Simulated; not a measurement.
# Sn2As2K2, PBE: a self-consistent calculation at fixed positions

Program: an electronic-structure code (development build), plane waves with its own PAW datasets. The cell is a known structure type with other elements put in, at an estimated volume. It was generated, and needn't be a real material.

## Input

Lengths are in Å, energies in eV and positions fractional. Keys for the starting density, mixing and convergence are left out.

```yaml
crystal:
  lattice:
    - [2.149894, 3.723723, 0.0]
    - [-2.149894, 3.723723, 0.0]
    - [0.0, 0.0, 12.600572]
  atoms:
    - { symbol: Sn, position: [0.0, 0.0, 0.35787] }
    - { symbol: Sn, position: [0.0, 0.0, 0.85787] }
    - { symbol: As, position: [0.33333, 0.33334, 0.4737] }
    - { symbol: As, position: [0.66667, 0.66666, 0.9737] }
    - { symbol: K, position: [0.66667, 0.66666, 0.6437] }
    - { symbol: K, position: [0.33333, 0.33334, 0.1437] }
kpoints:
  mp_grid: { grid: [5, 5, 2], shift: [0.0, 0.0, 0.0] }
magnetization:
  spin_polarized: false
scf:
  occupations: { method: cold, width: 0.0101 }
  lower_state_search: "off"
hamiltonian:
  pseudopotentials: { kind: paw }
  xc: pbe
basis:
  ecutwfc: 420
```

## Result

- Free energy: -24838.4423 eV per cell, -4139.7404 eV per atom (its zero depends on the PAW datasets)
- Energy extrapolated to zero smearing: -24838.4423 eV per cell
- Valence electrons: 76
- k-points at the start of the run: 10
- Spin: not polarised

Electrons near each atom are the smooth valence density's integral over a sphere (radii in Å: Sn 1.40, As 1.40, K 1.40). The spheres may overlap, only waves up to 11 Å⁻¹ are summed, and the values aren't ionic charges.

| Atom | Electrons |
|---|---|
| Sn 1 | 12.11 |
| Sn 2 | 12.11 |
| As 3 | 13.92 |
| As 4 | 13.92 |
| K 5 | 7.85 |
| K 6 | 7.85 |

Long-wave Fourier components of the smooth valence density, as its integral over the cell times exp(-iG·r), in electrons:

| h k l | d, Å | Re | Im |
|---|---|---|---|
| 0 0 2 | 6.300 | 17.1 | 17.7 |
| 0 1 0 | 3.724 | 1.82 | 0.00 |
| 1 0 0 | 3.724 | 1.82 | 0.00 |
| 1 1 0 | 3.724 | 1.82 | 0.00 |
| 0 1 1 | 3.571 | -11.1 | 12.9 |
| 0 1 -1 | 3.571 | 11.1 | 12.9 |
| 1 0 1 | 3.571 | -11.1 | 12.9 |
| 1 0 -1 | 3.571 | 11.1 | 12.9 |
| 1 1 1 | 3.571 | 11.1 | -12.9 |
| 1 1 -1 | 3.571 | -11.1 | -12.9 |
| 1 0 2 | 3.206 | -12.5 | 18.6 |
| 1 0 -2 | 3.206 | -12.5 | -18.6 |
| 0 1 2 | 3.206 | -12.5 | 18.6 |
| 0 1 -2 | 3.206 | -12.5 | -18.6 |

This state isn't known to be the ground state.
